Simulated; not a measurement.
# Cl12Yb4Tl, PBE: a self-consistent calculation at fixed positions

Program: an electronic-structure code (development build), plane waves with its own PAW datasets. The cell is a crystal's, with a point defect. It was generated, and needn't be a real material.

## Input

Lengths are in Å, energies in eV and positions fractional. Keys for the starting density, mixing and convergence are left out.

```yaml
crystal:
  lattice:
    - [7.600471, 0.058252, 0.083579]
    - [0.063564, 8.469597, 0.004674]
    - [0.059559, 0.003053, 5.605268]
  atoms:
    - { symbol: Cl, position: [0.028841, 0.252264, 0.897429] }
    - { symbol: Cl, position: [0.476712, 0.749131, 0.403823] }
    - { symbol: Cl, position: [0.522969, 0.253527, 0.591906] }
    - { symbol: Cl, position: [0.972198, 0.751716, 0.091325] }
    - { symbol: Cl, position: [0.161373, 0.063196, 0.365394] }
    - { symbol: Cl, position: [0.338879, 0.936993, 0.869071] }
    - { symbol: Cl, position: [0.668678, 0.436462, 0.135214] }
    - { symbol: Cl, position: [0.831712, 0.563042, 0.63156] }
    - { symbol: Cl, position: [0.835021, 0.937378, 0.627172] }
    - { symbol: Cl, position: [0.663268, 0.066646, 0.124506] }
    - { symbol: Cl, position: [0.337521, 0.564251, 0.869977] }
    - { symbol: Cl, position: [0.161694, 0.430281, 0.367724] }
    - { symbol: Yb, position: [0.368273, 0.252029, 0.046217] }
    - { symbol: Yb, position: [0.135837, 0.754655, 0.551762] }
    - { symbol: Yb, position: [0.862363, 0.253406, 0.449434] }
    - { symbol: Yb, position: [0.629495, 0.746832, 0.948496] }
    - { symbol: Tl, position: [0.429459, 0.510619, 0.524076] }
kpoints:
  mp_grid: { grid: [3, 2, 3], shift: [0.0, 0.0, 0.5] }
magnetization:
  spin_polarized: false
scf:
  occupations: { method: fermi_dirac }
  lower_state_search: "off"
hamiltonian:
  pseudopotentials: { kind: paw }
  xc: pbe
basis:
  ecutwfc: 420
```

## Result

- Free energy: -79602.9818 eV per cell, -4682.5283 eV per atom (its zero depends on the PAW datasets)
- Energy extrapolated to zero smearing: -79602.7267 eV per cell
- Valence electrons: 193
- k-points at the start of the run: 10
- Spin: not polarised

Electrons near each atom are the smooth valence density's integral over a sphere (radii in Å: Cl 1.28, Yb 1.40, Tl 1.40). The spheres may overlap, only waves up to 11 Å⁻¹ are summed, and the values aren't ionic charges.

| Atom | Electrons |
|---|---|
| Cl 1 | 6.25 |
| Cl 2 | 6.46 |
| Cl 3 | 6.36 |
| Cl 4 | 6.25 |
| Cl 5 | 6.28 |
| Cl 6 | 6.28 |
| Cl 7 | 6.29 |
| Cl 8 | 6.29 |
| Cl 9 | 6.27 |
| Cl 10 | 6.27 |
| Cl 11 | 6.58 |
| Cl 12 | 6.38 |
| Yb 13 | 22.01 |
| Yb 14 | 22.00 |
| Yb 15 | 21.97 |
| Yb 16 | 22.00 |
| Tl 17 | 12.06 |

Long-wave Fourier components of the smooth valence density, as its integral over the cell times exp(-iG·r), in electrons:

| h k l | d, Å | Re | Im |
|---|---|---|---|
| 0 1 0 | 8.469 | -12.0 | 0.39 |
| 1 0 0 | 7.598 | -11.3 | -4.46 |
| 1 1 0 | 5.699 | 11.0 | 2.28 |
| 1 -1 0 | 5.614 | 9.21 | 4.00 |
| 0 0 1 | 5.604 | -9.79 | 2.44 |
| 0 1 1 | 4.675 | -16.0 | -1.78 |
| 0 1 -1 | 4.672 | 33.8 | 0.67 |
| 1 0 1 | 4.558 | -37.8 | 1.73 |
| 1 0 -1 | 4.464 | -40.5 | 4.95 |
| 0 2 0 | 4.234 | -60.1 | 0.94 |
| 1 1 1 | 4.030 | -55.6 | -1.57 |
| 1 -1 1 | 3.997 | 38.3 | -1.99 |
| 1 1 -1 | 3.963 | -54.9 | -3.27 |
| 1 -1 -1 | 3.936 | 40.1 | -5.03 |

This state isn't known to be the ground state.
